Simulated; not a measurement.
# Ag2Al2S4, r2SCAN: a self-consistent calculation at fixed positions

Program: an electronic-structure code (development build), plane waves with its own PAW datasets. The cell is strained, with displaced atoms. It was generated, and needn't be a real material.

## Input

Lengths are in Å, energies in eV and positions fractional. Keys for the starting density, mixing and convergence are left out.

```yaml
crystal:
  lattice:
    - [5.220915, 2.97807, 0.095942]
    - [-1.782906, 3.051857, -0.017599]
    - [3.612856, -0.012553, 7.08136]
  atoms:
    - { symbol: Ag, position: [0.3773, 0.287296, 0.557545] }
    - { symbol: Ag, position: [0.892476, 0.78437, 0.546261] }
    - { symbol: Al, position: [0.997002, 0.004725, 0.99548] }
    - { symbol: Al, position: [0.516419, 0.478853, 0.994978] }
    - { symbol: S, position: [0.069451, 0.596763, 0.187348] }
    - { symbol: S, position: [0.584113, 0.094649, 0.188562] }
    - { symbol: S, position: [0.429304, 0.897689, 0.816374] }
    - { symbol: S, position: [0.921746, 0.41276, 0.80869] }
kpoints:
  mp_grid: { grid: [4, 5, 3], shift: [0.0, 0.5, 0.5] }
magnetization:
  spin_polarized: false
scf:
  occupations: { method: fermi_dirac }
  lower_state_search: "off"
hamiltonian:
  pseudopotentials: { kind: paw }
  xc: r2scan
basis:
  ecutwfc: 500
```

## Result

- Free energy: -19918.2513 eV per cell, -2489.7814 eV per atom (its zero depends on the PAW datasets)
- Energy extrapolated to zero smearing: -19918.2513 eV per cell
- Valence electrons: 68
- k-points at the start of the run: 31
- Spin: not polarised

Electrons near each atom are the smooth valence density's integral over a sphere (radii in Å: Ag 1.40, Al 1.40, S 1.32). The spheres may overlap, only waves up to 11 Å⁻¹ are summed, and the values aren't ionic charges.

| Atom | Electrons |
|---|---|
| Ag 1 | 17.92 |
| Ag 2 | 17.94 |
| Al 3 | 2.34 |
| Al 4 | 2.34 |
| S 5 | 5.45 |
| S 6 | 5.49 |
| S 7 | 5.52 |
| S 8 | 5.58 |

Long-wave Fourier components of the smooth valence density, as the integral over the cell of the density times exp(-iG·r), in electrons:

| h k l | d, Å | Re | Im |
|---|---|---|---|
| 0 0 1 | 7.022 | -20.8 | 11.1 |
| 1 0 1 | 5.587 | -0.14 | 0.47 |
| 1 0 0 | 5.462 | 1.16 | -0.39 |
| 1 0 2 | 3.750 | -0.09 | -0.08 |
| 1 0 -1 | 3.638 | -2.23 | 1.54 |
| 0 0 2 | 3.511 | 14.2 | -16.9 |
| 0 1 -1 | 3.435 | -0.49 | 0.25 |
| 0 1 0 | 3.420 | -0.39 | 0.22 |
| 1 -1 1 | 3.060 | -19.4 | 20.8 |
| 1 1 0 | 3.033 | -16.4 | 22.4 |
| 2 0 1 | 3.004 | -15.8 | -22.7 |
| 0 1 -2 | 2.834 | 1.75 | 0.52 |
| 1 -1 2 | 2.830 | 13.6 | -23.2 |
| 0 1 1 | 2.808 | 0.83 | -0.67 |

This state isn't known to be the ground state.
